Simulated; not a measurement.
# Mn2As2O8, a composed functional: a self-consistent calculation at fixed positions

Program: an electronic-structure code (development build), plane waves with its own PAW datasets. The cell is a known structure type with other elements put in, at an estimated volume. It was generated, and needn't be a real material.

## Input

Lengths are in Å, energies in eV and positions fractional. Keys for the starting density, mixing and convergence are left out.

```yaml
crystal:
  lattice:
    - [0.0, 4.6398626, 0.0]
    - [4.6398626, 0.0, 0.0]
    - [2.3199318, 2.3199318, -5.34314964]
  atoms:
    - { symbol: Mn, position: [0.5, 0.5, 0.0] }
    - { symbol: Mn, position: [0.25, 0.75, 0.5] }
    - { symbol: As, position: [0.0, 0.0, 0.0] }
    - { symbol: As, position: [0.75, 0.25, 0.5] }
    - { symbol: O, position: [0.229, 0.293, 0.84] }
    - { symbol: O, position: [0.043, 0.181, 0.34] }
    - { symbol: O, position: [0.931, 0.867, 0.84] }
    - { symbol: O, position: [0.617, 0.479, 0.34] }
    - { symbol: O, position: [0.521, 0.957, 0.66] }
    - { symbol: O, position: [0.707, 0.069, 0.16] }
    - { symbol: O, position: [0.819, 0.383, 0.66] }
    - { symbol: O, position: [0.133, 0.771, 0.16] }
kpoints:
  mp_grid: { grid: [4, 4, 4], shift: [0.0, 0.0, 0.5] }
magnetization:
  spin_polarized: false
scf:
  occupations: { method: gaussian, width: 0.03 }
  lower_state_search: "off"
hamiltonian:
  pseudopotentials: { kind: paw }
  xc: { exchange: slater, correlation: lyp }
basis:
  ecutwfc: 420
```

## Result

- Free energy: -21465.9419 eV per cell, -1788.8285 eV per atom (its zero depends on the PAW datasets)
- Energy extrapolated to zero smearing: -21465.9354 eV per cell
- Valence electrons: 108
- k-points at the start of the run: 12
- Spin: not polarised

Electrons near each atom are the smooth valence density's integral over a sphere (radii in Å: Mn 1.40, As 1.40, O 0.95). The spheres may overlap, only waves up to 11 Å⁻¹ are summed, and the values aren't ionic charges.

| Atom | Electrons |
|---|---|
| Mn 1 | 13.89 |
| Mn 2 | 13.89 |
| As 3 | 20.88 |
| As 4 | 20.88 |
| O 5 | 6.04 |
| O 6 | 6.04 |
| O 7 | 6.04 |
| O 8 | 6.04 |
| O 9 | 6.04 |
| O 10 | 6.04 |
| O 11 | 6.04 |
| O 12 | 6.04 |

Long-wave Fourier components of the smooth valence density, as its integral over the cell times exp(-iG·r), in electrons:

| h k l | d, Å | Re | Im |
|---|---|---|---|
| 0 1 0 | 4.256 | 5.38 | -5.38 |
| 1 0 0 | 4.256 | 5.38 | 5.38 |
| 0 1 1 | 4.256 | 5.38 | 5.38 |
| 1 0 1 | 4.256 | 5.38 | -5.38 |
| 0 1 -1 | 2.825 | 3.15 | 3.15 |
| 1 0 -1 | 2.825 | 3.15 | -3.15 |
| 0 1 2 | 2.825 | 3.15 | -3.15 |
| 1 0 2 | 2.825 | 3.15 | 3.15 |
| 1 1 0 | 2.796 | 40.8 | 0.00 |
| 1 1 2 | 2.796 | 40.8 | 0.00 |
| 1 -1 1 | 2.796 | 40.8 | 0.00 |
| 1 -1 -1 | 2.796 | 40.8 | 0.00 |
| 0 0 2 | 2.672 | 23.4 | 0.00 |
| 0 2 1 | 2.320 | 16.4 | 0.00 |

This state isn't known to be the ground state.
